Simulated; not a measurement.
# F6AgSn, a composed functional: a self-consistent calculation at fixed positions

Program: an electronic-structure code (development build), plane waves with its own PAW datasets. The cell is strained, with displaced atoms. It was generated, and needn't be a real material.

## Input

Lengths are in Å, energies in eV and positions fractional. Keys for the starting density, mixing and convergence are left out.

```yaml
crystal:
  lattice:
    - [5.219931, -0.192458, -0.062294]
    - [-2.707065, 4.826194, -0.038122]
    - [0.11171, -2.897995, 5.023125]
  atoms:
    - { symbol: F, position: [0.226131, 0.850784, 0.738945] }
    - { symbol: F, position: [0.773372, 0.150131, 0.270852] }
    - { symbol: F, position: [0.563471, 0.412115, 0.702759] }
    - { symbol: F, position: [0.438229, 0.568424, 0.278039] }
    - { symbol: F, position: [0.859753, 0.129513, 0.725485] }
    - { symbol: F, position: [0.130874, 0.871638, 0.245113] }
    - { symbol: Ag, position: [0.008619, 0.020932, 0.021602] }
    - { symbol: Sn, position: [0.495699, 0.007698, 0.482528] }
kpoints:
  mp_grid: { grid: [3, 3, 2], shift: [0, 0, 0] }
magnetization:
  spin_polarized: false
scf:
  occupations: { method: fermi_dirac }
hamiltonian:
  pseudopotentials: { kind: paw }
  xc:
    exchange: pbe
    correlation: pbe
    exx: { coeff: 0.275, omega: 0.267 }
basis:
  ecutwfc: 420
```

## Result

The hybrid ran on the mesh above. Its free energy and density were then corrected to a 4×5×4 mesh, by adding the change that a PBE run showed between the two meshes.

- Free energy: -18469.3237 eV per cell, -2308.6655 eV per atom (its zero depends on the PAW datasets)
- Valence electrons: 75
- k-points at the start of the run: 10
- Spin: not polarised

Electrons near each atom are the smooth valence density's integral over a sphere (radii in Å: F 0.96, Ag 1.40, Sn 1.40). The spheres may overlap, only waves up to 11 Å⁻¹ are summed, and the values aren't ionic charges.

| Atom | Electrons |
|---|---|
| F 1 | 6.70 |
| F 2 | 6.80 |
| F 3 | 6.80 |
| F 4 | 6.74 |
| F 5 | 6.73 |
| F 6 | 6.78 |
| Ag 7 | 17.89 |
| Sn 8 | 12.89 |

Long-wave Fourier components of the smooth valence density, as its integral over the cell times exp(-iG·r), in electrons:

| h k l | d, Å | Re | Im |
|---|---|---|---|
| 0 0 1 | 4.980 | -0.06 | -3.44 |
| 1 -1 0 | 4.491 | 3.02 | -0.17 |
| 0 1 -1 | 4.455 | 1.76 | 2.81 |
| 1 0 0 | 4.290 | 3.54 | -0.76 |
| 0 1 0 | 4.058 | 29.1 | -3.12 |
| 1 -1 1 | 3.930 | 28.6 | -0.96 |
| 1 0 -1 | 3.803 | 27.2 | -1.05 |
| 1 -1 -1 | 2.948 | 14.2 | 2.73 |
| 1 0 1 | 2.885 | 19.9 | -2.67 |
| 0 1 -2 | 2.879 | 16.1 | -0.27 |
| 1 -2 1 | 2.765 | 2.95 | 2.50 |
| 1 1 -1 | 2.629 | 11.3 | -1.66 |
| 2 -1 0 | 2.608 | -0.74 | 0.63 |
| 0 1 1 | 2.567 | 8.49 | -1.67 |

This state isn't known to be the ground state.
